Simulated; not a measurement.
# Tm2S4Rb2, PBE +U: a self-consistent calculation at fixed positions

Program: an electronic-structure code (development build), plane waves with its own PAW datasets. The cell is a known structure type with other elements put in, at an estimated volume. It was generated, and needn't be a real material.

## Input

Lengths are in Å, energies in eV and positions fractional. Keys for the starting density, mixing and convergence are left out.

```yaml
crystal:
  lattice:
    - [3.976311, -2.295722, 7.506862]
    - [-1.988155, 3.443588, 0.0]
    - [3.976311, 2.295722, -7.506862]
  atoms:
    - { symbol: Tm, position: [0.0, 0.0, 0.5] }
    - { symbol: Tm, position: [0.5, 0.0, 0.0] }
    - { symbol: S, position: [0.4622, 0.4622, 0.7689] }
    - { symbol: S, position: [0.9622, 0.4622, 0.2689] }
    - { symbol: S, position: [0.0378, 0.5378, 0.7311] }
    - { symbol: S, position: [0.5378, 0.5378, 0.2311] }
    - { symbol: Rb, position: [0.0, 0.0, 0.0] }
    - { symbol: Rb, position: [0.5, 0.0, 0.5] }
kpoints:
  mp_grid: { grid: [3, 6, 3], shift: [0.0, 0.0, 0.0] }
magnetization:
  spin_polarized: true
scf:
  occupations: { method: gaussian, width: 0.0841 }
hamiltonian:
  pseudopotentials: { kind: paw }
  xc: pbe
  hubbard:
    projectors: all-electron-ortho-atomic
    sites: [{ species: Tm, l: f, u_eff: 4.74 }]
    double_counting: amf
basis:
  ecutwfc: 420
```

## Result

- Free energy: -35985.2811 eV per cell, -4498.1601 eV per atom (its zero depends on the PAW datasets)
- Energy extrapolated to zero smearing: -35985.2811 eV per cell
- Valence electrons: 88
- k-points at the start of the run: 28 (the crystal's symmetry wasn't imposed)
- Spin: collinear, with every site's spin moment under 0.01 μB

Electrons near each atom are the smooth valence density's integral over a sphere (radii in Å: Tm 1.40, S 1.32, Rb 1.40). The spheres may overlap, only waves up to 11 Å⁻¹ are summed, and the values aren't ionic charges.

| Atom | Electrons |
|---|---|
| Tm 1 | 20.66 |
| Tm 2 | 20.66 |
| S 3 | 5.43 |
| S 4 | 5.43 |
| S 5 | 5.43 |
| S 6 | 5.43 |
| Rb 7 | 7.50 |
| Rb 8 | 7.50 |

Long-wave Fourier components of the smooth valence density, as its integral over the cell times exp(-iG·r), in electrons:

| h k l | d, Å | Re | Im |
|---|---|---|---|
| 1 0 -1 | 7.507 | -34.5 | 0.00 |
| 2 0 -2 | 3.753 | 34.1 | 0.00 |
| 1 -1 -1 | 3.404 | -21.9 | 0.00 |
| 1 0 1 | 3.404 | -21.9 | 0.00 |
| 1 -1 1 | 3.404 | -21.9 | 0.00 |
| 0 1 0 | 3.293 | 29.9 | 0.00 |
| 0 0 2 | 3.293 | 29.9 | 0.00 |
| 2 -1 0 | 3.293 | 29.9 | 0.00 |
| 2 0 0 | 2.938 | 48.2 | 0.00 |
| 2 -1 -2 | 2.938 | 48.1 | 0.00 |
| 0 1 -2 | 2.938 | 48.1 | 0.00 |
| 1 1 -1 | 2.736 | -17.0 | 0.00 |
| 1 0 -3 | 2.736 | -17.0 | 0.00 |
| 3 -1 -1 | 2.736 | -17.0 | 0.00 |

This state isn't known to be the ground state. An open f shell has many self-consistent states, and a run often ends in a higher one.
